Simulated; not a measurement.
# Sr4O6Cl2Mn2Os, r2SCAN: a self-consistent calculation at fixed positions

Program: an electronic-structure code (development build), plane waves with its own PAW datasets. The cell is a crystal's, with a point defect. It was generated, and needn't be a real material.

## Input

Lengths are in Å, energies in eV and positions fractional. Keys for the starting density, mixing and convergence are left out.

```yaml
crystal:
  lattice:
    - [3.985272, -0.013155, -0.002033]
    - [-0.013155, 4.000612, -0.003153]
    - [-0.007798, -0.012096, 15.314905]
  atoms:
    - { symbol: Sr, position: [0.299403, 0.279799, 0.343539] }
    - { symbol: Sr, position: [0.721129, 0.741135, 0.652199] }
    - { symbol: O, position: [0.740274, 0.255108, 0.230351] }
    - { symbol: O, position: [0.308412, 0.773228, 0.218924] }
    - { symbol: O, position: [0.266225, 0.774359, 0.77046] }
    - { symbol: O, position: [0.808887, 0.272748, 0.771439] }
    - { symbol: Cl, position: [0.714123, 0.741583, 0.424896] }
    - { symbol: Cl, position: [0.285972, 0.264317, 0.569673] }
    - { symbol: O, position: [0.783087, 0.77961, 0.069386] }
    - { symbol: O, position: [0.289371, 0.271759, 0.908893] }
    - { symbol: Sr, position: [0.242083, 0.20374, 0.086936] }
    - { symbol: Sr, position: [0.75902, 0.669568, 0.919539] }
    - { symbol: Mn, position: [0.747604, 0.740836, 0.216278] }
    - { symbol: Mn, position: [0.237608, 0.165379, 0.795925] }
    - { symbol: Os, position: [0.730179, 0.206451, 0.497565] }
kpoints:
  mp_grid: { grid: [5, 5, 2], shift: [0.5, 0.0, 0.5] }
magnetization:
  spin_polarized: false
scf:
  occupations: { method: methfessel_paxton, width: 0.1701 }
  lower_state_search: "off"
hamiltonian:
  pseudopotentials: { kind: paw }
  xc: r2scan
basis:
  ecutwfc: 500
```

## Result

- Free energy: -39011.2631 eV per cell, -2600.7509 eV per atom (its zero depends on the PAW datasets)
- Energy extrapolated to zero smearing: -39011.2613 eV per cell
- Valence electrons: 136
- k-points at the start of the run: 25
- Spin: not polarised

Electrons near each atom are the smooth valence density's integral over a sphere (radii in Å: Sr 1.40, O 0.95, Cl 1.28, Mn 1.40, Os 1.40). The spheres may overlap, only waves up to 11 Å⁻¹ are summed, and the values aren't ionic charges.

| Atom | Electrons |
|---|---|
| Sr 1 | 8.14 |
| Sr 2 | 8.09 |
| O 3 | 5.66 |
| O 4 | 5.71 |
| O 5 | 5.79 |
| O 6 | 5.66 |
| Cl 7 | 6.59 |
| Cl 8 | 6.64 |
| O 9 | 5.61 |
| O 10 | 5.71 |
| Sr 11 | 7.99 |
| Sr 12 | 8.08 |
| Mn 13 | 15.02 |
| Mn 14 | 16.22 |
| Os 15 | 15.49 |

Long-wave Fourier components of the smooth valence density, as its integral over the cell times exp(-iG·r), in electrons:

| h k l | d, Å | Re | Im |
|---|---|---|---|
| 0 0 1 | 15.315 | -0.97 | -0.47 |
| 0 0 2 | 7.657 | -16.0 | 2.25 |
| 0 0 3 | 5.105 | -27.5 | 1.59 |
| 0 1 0 | 4.000 | 5.98 | -10.2 |
| 1 0 0 | 3.985 | -6.20 | 12.0 |
| 0 1 -1 | 3.872 | -15.3 | 7.55 |
| 0 1 1 | 3.869 | 13.7 | 14.1 |
| 1 0 -1 | 3.858 | -11.3 | -16.1 |
| 1 0 1 | 3.856 | 22.1 | -8.00 |
| 0 0 4 | 3.829 | 19.3 | -1.70 |
| 0 1 -2 | 3.548 | -16.1 | -8.38 |
| 0 1 2 | 3.543 | 12.0 | -13.1 |
| 1 0 -2 | 3.537 | -13.0 | 12.0 |
| 1 0 2 | 3.534 | 11.0 | 10.1 |

This state isn't known to be the ground state.
